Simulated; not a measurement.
# Pd3La, PBE: a self-consistent calculation at fixed positions

Program: an electronic-structure code (development build), plane waves with its own PAW datasets. The cell is a known structure type with other elements put in, at an estimated volume. It was generated, and needn't be a real material.

## Input

Lengths are in Å, energies in eV and positions fractional. Keys for the starting density, mixing and convergence are left out.

```yaml
crystal:
  lattice:
    - [4.170986, 0.0, 0.0]
    - [0.0, 4.170986, 0.0]
    - [0.0, 0.0, 4.170986]
  atoms:
    - { symbol: Pd, position: [0.0, 0.5, 0.5] }
    - { symbol: Pd, position: [0.5, 0.0, 0.5] }
    - { symbol: Pd, position: [0.5, 0.5, 0.0] }
    - { symbol: La, position: [0.0, 0.0, 0.0] }
kpoints:
  mp_grid: { grid: [4, 4, 4], shift: [0.0, 0.0, 0.0] }
magnetization:
  spin_polarized: false
scf:
  occupations: { method: fermi_dirac }
  lower_state_search: "off"
hamiltonian:
  pseudopotentials: { kind: paw }
  xc: pbe
basis:
  ecutwfc: 420
```

## Result

- Free energy: -27171.7669 eV per cell, -6792.9417 eV per atom (its zero depends on the PAW datasets)
- Energy extrapolated to zero smearing: -27171.7478 eV per cell
- Valence electrons: 65
- k-points at the start of the run: 10
- Spin: not polarised

Electrons near each atom are the smooth valence density's integral over a sphere (radii in Å: Pd 1.40, La 1.40). The spheres may overlap, only waves up to 11 Å⁻¹ are summed, and the values aren't ionic charges.

| Atom | Electrons |
|---|---|
| Pd 1 | 17.32 |
| Pd 2 | 17.32 |
| Pd 3 | 17.32 |
| La 4 | 8.43 |

Long-wave Fourier components of the smooth valence density, as its integral over the cell times exp(-iG·r), in electrons:

| h k l | d, Å | Re | Im |
|---|---|---|---|
| 0 0 1 | 4.171 | -7.99 | 0.00 |
| 0 1 0 | 4.171 | -7.99 | 0.00 |
| 1 0 0 | 4.171 | -7.99 | 0.00 |
| 0 1 1 | 2.949 | -7.60 | 0.00 |
| 0 1 -1 | 2.949 | -7.60 | 0.00 |
| 1 0 1 | 2.949 | -7.60 | 0.00 |
| 1 0 -1 | 2.949 | -7.60 | 0.00 |
| 1 1 0 | 2.949 | -7.60 | 0.00 |
| 1 -1 0 | 2.949 | -7.60 | 0.00 |
| 1 1 1 | 2.408 | 30.8 | 0.00 |
| 1 1 -1 | 2.408 | 30.8 | 0.00 |
| 1 -1 1 | 2.408 | 30.8 | 0.00 |
| 1 -1 -1 | 2.408 | 30.8 | 0.00 |
| 0 0 2 | 2.086 | 25.2 | 0.00 |

This state isn't known to be the ground state.
